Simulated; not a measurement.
# GdO2Rb, r2SCAN: a self-consistent calculation at fixed positions

Program: an electronic-structure code (development build), plane waves with its own PAW datasets. The cell is a slab in vacuum. It was generated, and needn't be a real material.

## Input

Lengths are in Å, energies in eV and positions fractional. Keys for the starting density, mixing and convergence are left out.

```yaml
crystal:
  lattice:
    - [3.452, 0.0, 0.0]
    - [-0.094643, -6.856113, 0.0]
    - [0.0, 0.0, 18.58996725]
  atoms:
    - { symbol: Gd, position: [0.942514, 0.356506, 0.54276412] }
    - { symbol: O, position: [0.861661, 0.645349, 0.45723588] }
    - { symbol: O, position: [0.436159, 0.289696, 0.46383509] }
    - { symbol: Rb, position: [0.43863, 0.892349, 0.52438154] }
kpoints:
  mp_grid: { grid: [5, 3, 1], shift: [0.5, 0.0, 0.0] }
magnetization:
  spin_polarized: false
scf:
  occupations: { method: methfessel_paxton, width: 0.0462 }
hamiltonian:
  pseudopotentials: { kind: paw }
  xc: r2scan
efield:
  axis: 3
  dipole_correction: true
basis:
  ecutwfc: 500
```

## Result

- Free energy: -13750.4603 eV per cell, -3437.6151 eV per atom (its zero depends on the PAW datasets)
- Energy extrapolated to zero smearing: -13750.4599 eV per cell
- Valence electrons: 39
- k-points at the start of the run: 8
- Spin: not polarised

Electrons near each atom are the smooth valence density's integral over a sphere (radii in Å: Gd 1.40, O 0.95, Rb 1.40). The spheres may overlap, only waves up to 11 Å⁻¹ are summed, and the values aren't ionic charges.

| Atom | Electrons |
|---|---|
| Gd 1 | 15.86 |
| O 2 | 5.35 |
| O 3 | 5.48 |
| Rb 4 | 7.50 |

Long-wave Fourier components of the smooth valence density, as the integral over the cell of the density times exp(-iG·r), in electrons:

| h k l | d, Å | Re | Im |
|---|---|---|---|
| 0 0 1 | 18.590 | -37.2 | 2.86 |
| 0 0 2 | 9.295 | 32.4 | -5.07 |
| 0 1 0 | 6.856 | -9.07 | -8.74 |
| 0 1 1 | 6.433 | 11.0 | 7.90 |
| 0 1 -1 | 6.433 | 6.07 | 8.63 |
| 0 0 3 | 6.197 | -25.5 | 6.35 |
| 0 1 2 | 5.518 | -11.6 | -6.34 |
| 0 1 -2 | 5.518 | -2.56 | -7.60 |
| 0 0 4 | 4.647 | 17.7 | -6.75 |
| 0 1 3 | 4.597 | 10.8 | 4.39 |
| 0 1 -3 | 4.597 | -0.88 | 5.84 |
| 0 1 4 | 3.847 | -8.91 | -2.36 |
| 0 1 -4 | 3.847 | 3.82 | -3.69 |
| 0 0 5 | 3.718 | -9.88 | 6.44 |

This state isn't known to be the ground state. Spin polarisation was switched off, and a magnetic state may lie much lower.
